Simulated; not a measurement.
# YRh3S, r2SCAN with spin-orbit coupling: a self-consistent calculation at fixed positions

Program: an electronic-structure code (development build), plane waves with its own PAW datasets. The cell is a known structure type with other elements put in, then strained and with its atoms displaced. It was generated, and needn't be a real material.

## Input

Lengths are in Å, energies in eV and positions fractional. Keys for the starting density, mixing and convergence are left out.

```yaml
crystal:
  lattice:
    - [4.546116, 0.030435, 0.031094]
    - [0.030435, 4.638447, -0.069744]
    - [0.031094, -0.069744, 4.498253]
  atoms:
    - { symbol: "Y", position: [0.959174, 0.983786, 0.020121] }
    - { symbol: Rh, position: [0.033747, 0.539916, 0.444043], spin: 1, spin_axis: [0.00691, -0.0155, 0.99986] }
    - { symbol: Rh, position: [0.516383, 0.992753, 0.479672], spin: -1, spin_axis: [0.00691, -0.0155, 0.99986] }
    - { symbol: Rh, position: [0.524027, 0.460254, 0.052406], spin: 1, spin_axis: [0.00691, -0.0155, 0.99986] }
    - { symbol: S, position: [0.532122, 0.447525, 0.468708] }
kpoints:
  mp_grid: { grid: [4, 4, 4], shift: [0.5, 0.0, 0.5] }
magnetization:
  noncollinear: true
  spin_orbit: true
scf:
  occupations: { method: fermi_dirac, width: 0.0233 }
hamiltonian:
  pseudopotentials: { kind: paw_fr }
  xc: r2scan
basis:
  ecutwfc: 500
```

## Result

- Free energy: -23986.8296 eV per cell, -4797.3659 eV per atom (its zero depends on the PAW datasets)
- Energy extrapolated to zero smearing: -23986.8248 eV per cell
- Valence electrons: 68
- k-points at the start of the run: 64
- Spin: spinor wavefunctions
- Total spin moment of the cell: about (0.0, 0.0, -0.1) μB

Electrons near each atom are the smooth valence density's integral over a sphere (radii in Å: Y 1.40, Rh 1.40, S 1.32). The spheres may overlap, only waves up to 11 Å⁻¹ are summed, and the values aren't ionic charges. The spin moments are the program's own, under a smooth weight round each atom that overlaps its neighbours', so an atom can show some of a neighbour's spin and they needn't add up to the total.

| Atom | Electrons | Spin moment (x, y, z), μB |
|---|---|---|
| Y 1 | 8.73 | 0.00, 0.00, 0.00 |
| Rh 2 | 16.34 | 0.00, 0.00, -0.02 |
| Rh 3 | 16.42 | 0.00, 0.00, -0.02 |
| Rh 4 | 16.79 | 0.00, 0.00, -0.01 |
| S 5 | 6.75 | 0.00, 0.00, -0.01 |

Long-wave Fourier components of the smooth valence density, as its integral over the cell times exp(-iG·r), in electrons:

| h k l | d, Å | Re | Im |
|---|---|---|---|
| 0 1 0 | 4.636 | -9.36 | 0.08 |
| 1 0 0 | 4.545 | -10.6 | 3.35 |
| 0 0 1 | 4.496 | -10.1 | -12.8 |
| 0 1 -1 | 3.279 | -3.27 | -10.2 |
| 1 1 0 | 3.268 | -2.18 | 9.43 |
| 1 -1 0 | 3.224 | -4.26 | -3.83 |
| 1 0 1 | 3.219 | -1.63 | 4.69 |
| 0 1 1 | 3.179 | -3.28 | 1.43 |
| 1 0 -1 | 3.174 | -2.05 | 2.44 |
| 1 -1 1 | 2.660 | 28.1 | -2.18 |
| 1 1 -1 | 2.658 | 26.6 | -2.53 |
| 1 1 1 | 2.629 | 30.6 | -2.32 |
| 1 -1 -1 | 2.582 | 29.8 | -3.51 |
| 0 2 0 | 2.318 | 27.4 | 2.35 |

This state isn't known to be the ground state.
